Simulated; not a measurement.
# Cl2Pt2Zn2Ni, PBE: a self-consistent calculation at fixed positions

Program: an electronic-structure code (development build), plane waves with its own PAW datasets. The cell is a crystal's, with a point defect. It was generated, and needn't be a real material.

## Input

Lengths are in Å, energies in eV and positions fractional. Keys for the starting density, mixing and convergence are left out.

```yaml
crystal:
  lattice:
    - [4.103826, -0.158358, 0.05477]
    - [-0.158358, 4.010568, -0.002168]
    - [0.092836, -0.003675, 6.779383]
  atoms:
    - { symbol: Cl, position: [0.013479, 0.479482, 0.639252] }
    - { symbol: Cl, position: [0.495005, 0.998815, 0.343605] }
    - { symbol: Pt, position: [0.997624, 0.026724, 0.991516] }
    - { symbol: Pt, position: [0.483497, 0.512449, 0.997022] }
    - { symbol: Zn, position: [0.922128, 0.492694, 0.187532] }
    - { symbol: Zn, position: [0.489608, 0.980591, 0.813136] }
    - { symbol: Ni, position: [0.358887, 0.498545, 0.454726], spin: 2.0 }
kpoints:
  mp_grid: { grid: [5, 5, 3], shift: [0.0, 0.0, 0.0] }
magnetization:
  spin_polarized: true
scf:
  occupations: { method: gaussian, width: 0.0624 }
hamiltonian:
  pseudopotentials: { kind: paw }
  xc: pbe
basis:
  ecutwfc: 420
```

## Result

- Free energy: -39681.0620 eV per cell, -5668.7231 eV per atom (its zero depends on the PAW datasets)
- Energy extrapolated to zero smearing: -39681.0586 eV per cell
- Valence electrons: 92
- k-points at the start of the run: 38
- Spin: collinear
- Total spin moment of the cell: about 0.8 μB

Electrons near each atom are the smooth valence density's integral over a sphere (radii in Å: Cl 1.28, Pt 1.40, Zn 1.40, Ni 1.38). The spheres may overlap, only waves up to 11 Å⁻¹ are summed, and the values aren't ionic charges. The spin moments are the program's own, from other spheres that don't overlap.

| Atom | Electrons | Spin moment, μB |
|---|---|---|
| Cl 1 | 6.58 | 0.05 |
| Cl 2 | 6.34 | 0.07 |
| Pt 3 | 17.21 | 0.03 |
| Pt 4 | 17.29 | 0.04 |
| Zn 5 | 11.86 | 0.00 |
| Zn 6 | 11.83 | 0.00 |
| Ni 7 | 18.34 | 0.50 |

Long-wave Fourier components of the smooth valence density, as its integral over the cell times exp(-iG·r), in electrons:

| h k l | d, Å | Re | Im |
|---|---|---|---|
| 0 0 1 | 6.777 | 17.4 | -3.98 |
| 1 0 0 | 4.093 | -10.6 | -9.69 |
| 0 1 0 | 4.002 | -15.3 | -1.17 |
| 1 0 1 | 3.546 | 9.49 | 5.43 |
| 1 0 -1 | 3.463 | 6.49 | 17.5 |
| 0 1 1 | 3.446 | 13.1 | 14.1 |
| 0 1 -1 | 3.445 | 15.0 | -14.8 |
| 0 0 2 | 3.389 | 21.3 | 9.26 |
| 1 -1 0 | 2.980 | 7.20 | 11.9 |
| 1 1 0 | 2.756 | 7.18 | 3.09 |
| 1 -1 1 | 2.747 | 7.89 | -9.59 |
| 1 -1 -1 | 2.709 | 10.4 | -5.53 |
| 1 0 2 | 2.646 | 2.58 | -30.9 |
| 0 1 2 | 2.587 | -12.3 | 8.84 |

This state isn't known to be the ground state.
